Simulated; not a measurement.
# KPt2Ge2, r2SCAN: a self-consistent calculation at fixed positions

Program: an electronic-structure code (development build), plane waves with its own PAW datasets. The cell is a known structure type with other elements put in, then strained and with its atoms displaced. It was generated, and needn't be a real material.

## Input

Lengths are in Å, energies in eV and positions fractional. Keys for the starting density, mixing and convergence are left out.

```yaml
crystal:
  lattice:
    - [0.010812, 4.285382, 0.044987]
    - [4.465544, 0.010812, 0.031987]
    - [2.195991, 2.088763, -6.046398]
  atoms:
    - { symbol: K, position: [0.014169, 0.978922, 0.006803] }
    - { symbol: Pt, position: [0.740104, 0.250256, 0.483424] }
    - { symbol: Pt, position: [0.230823, 0.768359, 0.479241] }
    - { symbol: Ge, position: [0.35562, 0.311296, 0.309761] }
    - { symbol: Ge, position: [0.694231, 0.675924, 0.679291] }
kpoints:
  mp_grid: { grid: [5, 4, 3], shift: [0.5, 0.5, 0.0] }
magnetization:
  spin_polarized: false
scf:
  occupations: { method: fermi_dirac }
  lower_state_search: "off"
hamiltonian:
  pseudopotentials: { kind: paw }
  xc: r2scan
basis:
  ecutwfc: 500
```

## Result

- Free energy: -35223.4380 eV per cell, -7044.6876 eV per atom (its zero depends on the PAW datasets)
- Energy extrapolated to zero smearing: -35223.4123 eV per cell
- Valence electrons: 73
- k-points at the start of the run: 30
- Spin: not polarised

Electrons near each atom are the smooth valence density's integral over a sphere (radii in Å: K 1.40, Pt 1.40, Ge 1.40). The spheres may overlap, only waves up to 11 Å⁻¹ are summed, and the values aren't ionic charges.

| Atom | Electrons |
|---|---|
| K 1 | 7.84 |
| Pt 2 | 17.18 |
| Pt 3 | 17.21 |
| Ge 4 | 13.44 |
| Ge 5 | 13.24 |

Long-wave Fourier components of the smooth valence density, as its integral over the cell times exp(-iG·r), in electrons:

| h k l | d, Å | Re | Im |
|---|---|---|---|
| 0 0 1 | 6.083 | -33.9 | -4.37 |
| 0 1 0 | 4.211 | -1.45 | 0.38 |
| 0 1 1 | 4.173 | -10.0 | -0.63 |
| 1 0 0 | 4.067 | -3.71 | 1.19 |
| 1 0 1 | 4.016 | -8.39 | 0.57 |
| 1 1 1 | 3.099 | 2.12 | -4.99 |
| 1 -1 0 | 3.084 | 2.23 | -8.39 |
| 0 0 2 | 3.042 | 13.0 | 3.76 |
| 0 1 -1 | 3.023 | 22.8 | 1.26 |
| 0 1 2 | 2.981 | 23.7 | 2.33 |
| 1 0 -1 | 2.976 | 23.3 | -3.80 |
| 1 0 2 | 2.916 | 24.2 | -2.06 |
| 1 1 0 | 2.789 | 14.1 | 2.20 |
| 1 -1 -1 | 2.756 | 18.8 | 1.25 |

This state isn't known to be the ground state.
